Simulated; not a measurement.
# CaC5O5, a composed functional: a self-consistent calculation at fixed positions

Program: an electronic-structure code (development build), plane waves with its own PAW datasets. The system is an isolated atom, molecule or cluster in a periodic box.

## Input

Lengths are in Å, energies in eV and positions fractional. Keys for the starting density, mixing and convergence are left out.

```yaml
crystal:
  lattice:
    - [15.57775, 0.0, 0.0]
    - [0.0, 15.57775, 0.0]
    - [0.0, 0.0, 15.57775]
  atoms:
    - { symbol: Ca, position: [0.5, 0.5, 0.5] }
    - { symbol: C, position: [0.665224015, 0.5, 0.5] }
    - { symbol: O, position: [0.739047255, 0.5, 0.5] }
    - { symbol: C, position: [0.417387993, 0.643088194, 0.5] }
    - { symbol: O, position: [0.380476372, 0.707020996, 0.5] }
    - { symbol: C, position: [0.417387993, 0.356911806, 0.5] }
    - { symbol: O, position: [0.380476372, 0.292979004, 0.5] }
    - { symbol: C, position: [0.5, 0.5, 0.665224015] }
    - { symbol: O, position: [0.5, 0.5, 0.739047255] }
    - { symbol: C, position: [0.5, 0.5, 0.334775985] }
    - { symbol: O, position: [0.5, 0.5, 0.260952745] }
kpoints:
  mp_grid: { grid: [1, 1, 1], shift: [0.0, 0.0, 0.0] }
magnetization:
  spin_polarized: false
scf:
  occupations: { method: fermi_dirac }
  lower_state_search: "off"
hamiltonian:
  pseudopotentials: { kind: paw }
  xc: { exchange: { slater: 0.32, rpbe: 0.68 }, correlation: lyp }
basis:
  ecutwfc: 420
```

## Result

- Free energy: -5846.1286 eV per cell, -531.4662 eV per atom (its zero depends on the PAW datasets)
- Energy extrapolated to zero smearing: -5845.9288 eV per cell
- Valence electrons: 60
- k-points at the start of the run: 1
- Spin: not polarised

Electrons near each atom are the smooth valence density's integral over a sphere (radii in Å: Ca 1.40, C 1.06, O 0.95). The spheres may overlap, only waves up to 11 Å⁻¹ are summed, and the values aren't ionic charges.

| Atom | Electrons |
|---|---|
| Ca 1 | 8.47 |
| C 2 | 4.70 |
| O 3 | 5.94 |
| C 4 | 4.70 |
| O 5 | 5.94 |
| C 6 | 4.70 |
| O 7 | 5.94 |
| C 8 | 4.70 |
| O 9 | 5.95 |
| C 10 | 4.70 |
| O 11 | 5.95 |

Long-wave Fourier components of the smooth valence density, as its integral over the cell times exp(-iG·r), in electrons:

| h k l | d, Å | Re | Im |
|---|---|---|---|
| 0 0 1 | 15.578 | -43.8 | 0.00 |
| 0 1 0 | 15.578 | -47.1 | 0.00 |
| 1 0 0 | 15.578 | -47.1 | -2.72 |
| 0 1 1 | 11.015 | 31.4 | 0.00 |
| 0 1 -1 | 11.015 | 31.4 | 0.00 |
| 1 0 1 | 11.015 | 31.4 | 2.67 |
| 1 0 -1 | 11.015 | 31.4 | 2.67 |
| 1 1 0 | 11.015 | 37.4 | -4.69 |
| 1 -1 0 | 11.015 | 37.4 | -4.69 |
| 1 1 1 | 8.994 | -22.1 | 4.61 |
| 1 1 -1 | 8.994 | -22.1 | 4.61 |
| 1 -1 1 | 8.994 | -22.1 | 4.61 |
| 1 -1 -1 | 8.994 | -22.1 | 4.61 |
| 0 0 2 | 7.789 | 22.0 | 0.00 |

This state isn't known to be the ground state.
